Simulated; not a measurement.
# B4COCl6, r2SCAN: a self-consistent calculation at fixed positions

Program: an electronic-structure code (development build), plane waves with its own PAW datasets. The cell is a slab in vacuum. It was generated, and needn't be a real material.

## Input

Lengths are in Å, energies in eV and positions fractional. Keys for the starting density, mixing and convergence are left out.

```yaml
crystal:
  lattice:
    - [6.706574, 0.0, 0.0]
    - [-1.990951, -6.358945, 0.0]
    - [0.0, 0.0, 21.87539056]
  atoms:
    - { symbol: B, position: [0.260183, 0.263405, 0.38856449] }
    - { symbol: B, position: [0.960403, 0.951851, 0.59744793] }
    - { symbol: B, position: [0.269509, 0.017507, 0.39411821] }
    - { symbol: B, position: [0.021487, 0.273164, 0.39420827] }
    - { symbol: C, position: [0.377375, 0.370981, 0.44347133] }
    - { symbol: O, position: [0.460803, 0.464601, 0.48479212] }
    - { symbol: Cl, position: [0.860412, 0.856547, 0.52626823] }
    - { symbol: Cl, position: [0.732091, 0.400191, 0.61080512] }
    - { symbol: Cl, position: [0.409507, 0.720822, 0.61143551] }
    - { symbol: Cl, position: [0.165498, 0.162679, 0.60190693] }
    - { symbol: Cl, position: [0.399847, 0.947098, 0.45350471] }
    - { symbol: Cl, position: [0.938781, 0.387205, 0.45183083] }
kpoints:
  mp_grid: { grid: [3, 3, 1], shift: [0.5, 0.0, 0.0] }
magnetization:
  spin_polarized: false
scf:
  occupations: { method: fermi_dirac, width: 0.056 }
  lower_state_search: "off"
hamiltonian:
  pseudopotentials: { kind: paw }
  xc: r2scan
efield:
  axis: 3
  dipole_correction: true
basis:
  ecutwfc: 500
```

## Result

- Free energy: -7941.8406 eV per cell, -661.8201 eV per atom (its zero depends on the PAW datasets)
- Energy extrapolated to zero smearing: -7941.7744 eV per cell
- Valence electrons: 64
- k-points at the start of the run: 5
- Spin: not polarised

Electrons near each atom are the smooth valence density's integral over a sphere (radii in Å: B 1.15, C 1.06, O 0.95, Cl 1.28). The spheres may overlap, only waves up to 11 Å⁻¹ are summed, and the values aren't ionic charges.

| Atom | Electrons |
|---|---|
| B 1 | 3.54 |
| B 2 | 3.03 |
| B 3 | 2.90 |
| B 4 | 3.06 |
| C 5 | 5.01 |
| O 6 | 5.98 |
| Cl 7 | 6.31 |
| Cl 8 | 6.01 |
| Cl 9 | 6.01 |
| Cl 10 | 6.33 |
| Cl 11 | 6.34 |
| Cl 12 | 6.38 |

Long-wave Fourier components of the smooth valence density, as its integral over the cell times exp(-iG·r), in electrons:

| h k l | d, Å | Re | Im |
|---|---|---|---|
| 0 0 1 | 21.875 | -55.0 | 4.48 |
| 0 0 2 | 10.938 | 32.7 | -5.23 |
| 0 0 3 | 7.292 | -7.81 | 0.96 |
| 1 0 0 | 6.400 | -2.27 | -7.57 |
| 0 1 0 | 6.359 | -2.15 | -8.16 |
| 1 0 1 | 6.143 | -2.33 | 5.65 |
| 1 0 -1 | 6.143 | 6.64 | 6.07 |
| 0 1 1 | 6.106 | -2.60 | 6.07 |
| 0 1 -1 | 6.106 | 6.56 | 6.71 |
| 1 0 2 | 5.524 | 5.26 | -2.25 |
| 1 0 -2 | 5.524 | -9.17 | -1.00 |
| 0 1 2 | 5.497 | 5.79 | -2.40 |
| 0 1 -2 | 5.497 | -9.08 | -1.58 |
| 0 0 4 | 5.469 | -9.16 | 6.49 |

This state isn't known to be the ground state.
